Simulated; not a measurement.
# BaAg2Zr2, a composed functional: a self-consistent calculation at fixed positions

Program: an electronic-structure code (development build), plane waves with its own PAW datasets. The cell is a known structure type with other elements put in, at an estimated volume. It was generated, and needn't be a real material.

## Input

Lengths are in Å, energies in eV and positions fractional. Keys for the starting density, mixing and convergence are left out.

```yaml
crystal:
  lattice:
    - [0.0, 4.551026, 0.0]
    - [4.551026, 0.0, 0.0]
    - [2.275513, 2.275513, -5.369454]
  atoms:
    - { symbol: Ba, position: [0.0, 0.0, 0.0] }
    - { symbol: Ag, position: [0.75, 0.25, 0.5] }
    - { symbol: Ag, position: [0.25, 0.75, 0.5] }
    - { symbol: Zr, position: [0.376, 0.376, 0.248] }
    - { symbol: Zr, position: [0.624, 0.624, 0.752] }
kpoints:
  mp_grid: { grid: [4, 4, 4], shift: [0.0, 0.0, 0.5] }
magnetization:
  spin_polarized: false
scf:
  occupations: { method: gaussian, width: 0.0334 }
  lower_state_search: "off"
hamiltonian:
  pseudopotentials: { kind: paw }
  xc: { exchange: slater, correlation: lda }
basis:
  ecutwfc: 420
```

## Result

- Free energy: -28848.2168 eV per cell, -5769.6434 eV per atom (its zero depends on the PAW datasets)
- Energy extrapolated to zero smearing: -28848.2152 eV per cell
- Valence electrons: 72
- k-points at the start of the run: 11
- Spin: not polarised

Electrons near each atom are the smooth valence density's integral over a sphere (radii in Å: Ba 1.40, Ag 1.40, Zr 1.40). The spheres may overlap, only waves up to 11 Å⁻¹ are summed, and the values aren't ionic charges.

| Atom | Electrons |
|---|---|
| Ba 1 | 7.49 |
| Ag 2 | 18.41 |
| Ag 3 | 18.41 |
| Zr 4 | 10.32 |
| Zr 5 | 10.32 |

Long-wave Fourier components of the smooth valence density, as its integral over the cell times exp(-iG·r), in electrons:

| h k l | d, Å | Re | Im |
|---|---|---|---|
| 0 0 1 | 5.370 | -25.9 | 0.00 |
| 0 1 0 | 4.190 | -5.99 | 0.00 |
| 0 1 1 | 4.190 | -5.99 | 0.00 |
| 1 0 0 | 4.190 | -5.99 | 0.00 |
| 1 0 1 | 4.190 | -5.99 | 0.00 |
| 1 1 1 | 3.218 | -9.74 | 0.00 |
| 1 -1 0 | 3.218 | -9.74 | 0.00 |
| 0 1 2 | 2.814 | 10.5 | 0.00 |
| 0 1 -1 | 2.814 | 10.5 | 0.00 |
| 1 0 2 | 2.814 | 10.5 | 0.00 |
| 1 0 -1 | 2.814 | 10.5 | 0.00 |
| 1 1 0 | 2.760 | 26.5 | 0.00 |
| 1 1 2 | 2.760 | 26.5 | 0.00 |
| 1 -1 1 | 2.760 | 26.5 | 0.00 |

This state isn't known to be the ground state.
